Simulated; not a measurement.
# Ca2Ta, r2SCAN: a self-consistent calculation at fixed positions

Program: an electronic-structure code (development build), plane waves with its own PAW datasets. The cell is a known structure type with other elements put in, then strained and with its atoms displaced. It was generated, and needn't be a real material.

## Input

Lengths are in Å, energies in eV and positions fractional. Keys for the starting density, mixing and convergence are left out.

```yaml
crystal:
  lattice:
    - [-0.015073, 0.031243, 4.3606]
    - [3.337581, 0.009014, -0.011518]
    - [1.689396, 4.826453, -2.151449]
  atoms:
    - { symbol: Ca, position: [0.371314, 0.660974, 0.650426] }
    - { symbol: Ca, position: [0.66906, 0.386375, 0.302998] }
    - { symbol: Ta, position: [0.994437, 0.017805, 0.003262] }
kpoints:
  mp_grid: { grid: [5, 6, 4], shift: [0.0, 0.0, 0.0] }
magnetization:
  spin_polarized: false
scf:
  occupations: { method: gaussian, width: 0.0777 }
  lower_state_search: "off"
hamiltonian:
  pseudopotentials: { kind: paw }
  xc: r2scan
basis:
  ecutwfc: 500
```

## Result

- Free energy: -13584.1254 eV per cell, -4528.0418 eV per atom (its zero depends on the PAW datasets)
- Energy extrapolated to zero smearing: -13584.1180 eV per cell
- Valence electrons: 33
- k-points at the start of the run: 62
- Spin: not polarised

Electrons near each atom are the smooth valence density's integral over a sphere (radii in Å: Ca 1.40, Ta 1.40). The spheres may overlap, only waves up to 11 Å⁻¹ are summed, and the values aren't ionic charges.

| Atom | Electrons |
|---|---|
| Ca 1 | 8.68 |
| Ca 2 | 8.72 |
| Ta 3 | 11.06 |

Long-wave Fourier components of the smooth valence density, as its integral over the cell times exp(-iG·r), in electrons:

| h k l | d, Å | Re | Im |
|---|---|---|---|
| 0 0 1 | 4.837 | 2.86 | -1.24 |
| 1 0 0 | 3.997 | 0.52 | 1.36 |
| 1 0 -1 | 3.954 | 2.75 | 2.13 |
| 0 1 1 | 3.160 | 2.44 | -0.90 |
| 0 1 0 | 3.150 | -0.68 | 0.36 |
| 1 -1 -1 | 2.659 | 15.1 | -0.27 |
| 1 1 0 | 2.641 | 15.1 | -3.12 |
| 1 0 1 | 2.611 | 15.1 | 0.28 |
| 1 0 -2 | 2.575 | 14.1 | -3.51 |
| 0 0 2 | 2.419 | -0.36 | -1.69 |
| 1 -1 0 | 2.335 | 2.45 | 0.60 |
| 1 1 1 | 2.331 | -0.11 | 0.12 |
| 1 -1 -2 | 2.326 | -1.20 | 2.38 |
| 0 1 2 | 2.325 | 13.1 | 0.57 |

This state isn't known to be the ground state.
